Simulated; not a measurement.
# Co3S2Sn2Mo2Ni6, PBE: a self-consistent calculation at fixed positions

Program: an electronic-structure code (development build), plane waves with its own PAW datasets. The cell is a stack of two films. It was generated, and needn't be a real material.

## Input

Lengths are in Å, energies in eV and positions fractional. Keys for the starting density, mixing and convergence are left out.

```yaml
crystal:
  lattice:
    - [5.444222, -0.002513, -0.038402]
    - [-2.724285, 4.559469, -0.070392]
    - [-0.065533, -0.176543, 9.357063]
  atoms:
    - { symbol: Co, position: [0.369105, 0.002524, 0.433707] }
    - { symbol: Co, position: [0.377709, 0.543264, 0.420703] }
    - { symbol: Co, position: [0.87927, 0.021364, 0.427415] }
    - { symbol: S, position: [0.883296, 0.536405, 0.082266] }
    - { symbol: S, position: [0.502677, 0.845692, 0.25067] }
    - { symbol: Sn, position: [0.87355, 0.484154, 0.417321] }
    - { symbol: Sn, position: [0.209695, 0.149198, 0.14861] }
    - { symbol: Mo, position: [0.995312, 0.43535, 0.870512] }
    - { symbol: Mo, position: [0.366068, 0.125982, 0.653856] }
    - { symbol: Ni, position: [0.528753, 0.439254, 0.864933] }
    - { symbol: Ni, position: [0.851201, 0.608221, 0.661837] }
    - { symbol: Ni, position: [0.020099, 0.916481, 0.896222] }
    - { symbol: Ni, position: [0.852292, 0.087176, 0.652815] }
    - { symbol: Ni, position: [0.526407, 0.916214, 0.899332] }
    - { symbol: Ni, position: [0.330606, 0.610735, 0.643652] }
kpoints:
  mp_grid: { grid: [4, 4, 2], shift: [0.5, 0.0, 0.0] }
magnetization:
  spin_polarized: false
scf:
  occupations: { method: cold, width: 0.0132 }
  lower_state_search: "off"
hamiltonian:
  pseudopotentials: { kind: paw }
  xc: pbe
basis:
  ecutwfc: 420
```

## Result

- Free energy: -74177.6241 eV per cell, -4945.1749 eV per atom (its zero depends on the PAW datasets)
- Energy extrapolated to zero smearing: -74177.6239 eV per cell
- Valence electrons: 227
- k-points at the start of the run: 16
- Spin: not polarised

Electrons near each atom are the smooth valence density's integral over a sphere (radii in Å: Co 1.39, S 1.32, Sn 1.40, Mo 1.40, Ni 1.38). The spheres may overlap, only waves up to 11 Å⁻¹ are summed, and the values aren't ionic charges.

| Atom | Electrons |
|---|---|
| Co 1 | 17.24 |
| Co 2 | 17.00 |
| Co 3 | 16.81 |
| S 4 | 5.42 |
| S 5 | 5.48 |
| Sn 6 | 12.44 |
| Sn 7 | 12.08 |
| Mo 8 | 12.79 |
| Mo 9 | 12.77 |
| Ni 10 | 17.75 |
| Ni 11 | 17.95 |
| Ni 12 | 17.70 |
| Ni 13 | 17.83 |
| Ni 14 | 17.39 |
| Ni 15 | 17.81 |

Long-wave Fourier components of the smooth valence density, as its integral over the cell times exp(-iG·r), in electrons:

| h k l | d, Å | Re | Im |
|---|---|---|---|
| 0 0 1 | 9.351 | -32.0 | 50.0 |
| 1 -1 0 | 4.676 | 7.62 | 3.34 |
| 0 0 2 | 4.676 | 13.8 | 33.0 |
| 1 0 0 | 4.670 | -1.52 | -3.39 |
| 0 1 0 | 4.556 | 8.59 | 6.58 |
| 1 0 -1 | 4.232 | 15.8 | -0.18 |
| 1 -1 1 | 4.195 | 9.67 | -17.9 |
| 1 -1 -1 | 4.170 | 5.23 | -16.7 |
| 0 1 -1 | 4.159 | 11.2 | 8.58 |
| 1 0 1 | 4.126 | -12.6 | 2.51 |
| 0 1 1 | 4.035 | -5.15 | -11.2 |
| 1 0 -2 | 3.358 | 3.66 | 11.3 |
| 0 1 -2 | 3.328 | 18.8 | -2.21 |
| 1 -1 2 | 3.319 | -4.45 | 0.94 |

This state isn't known to be the ground state.
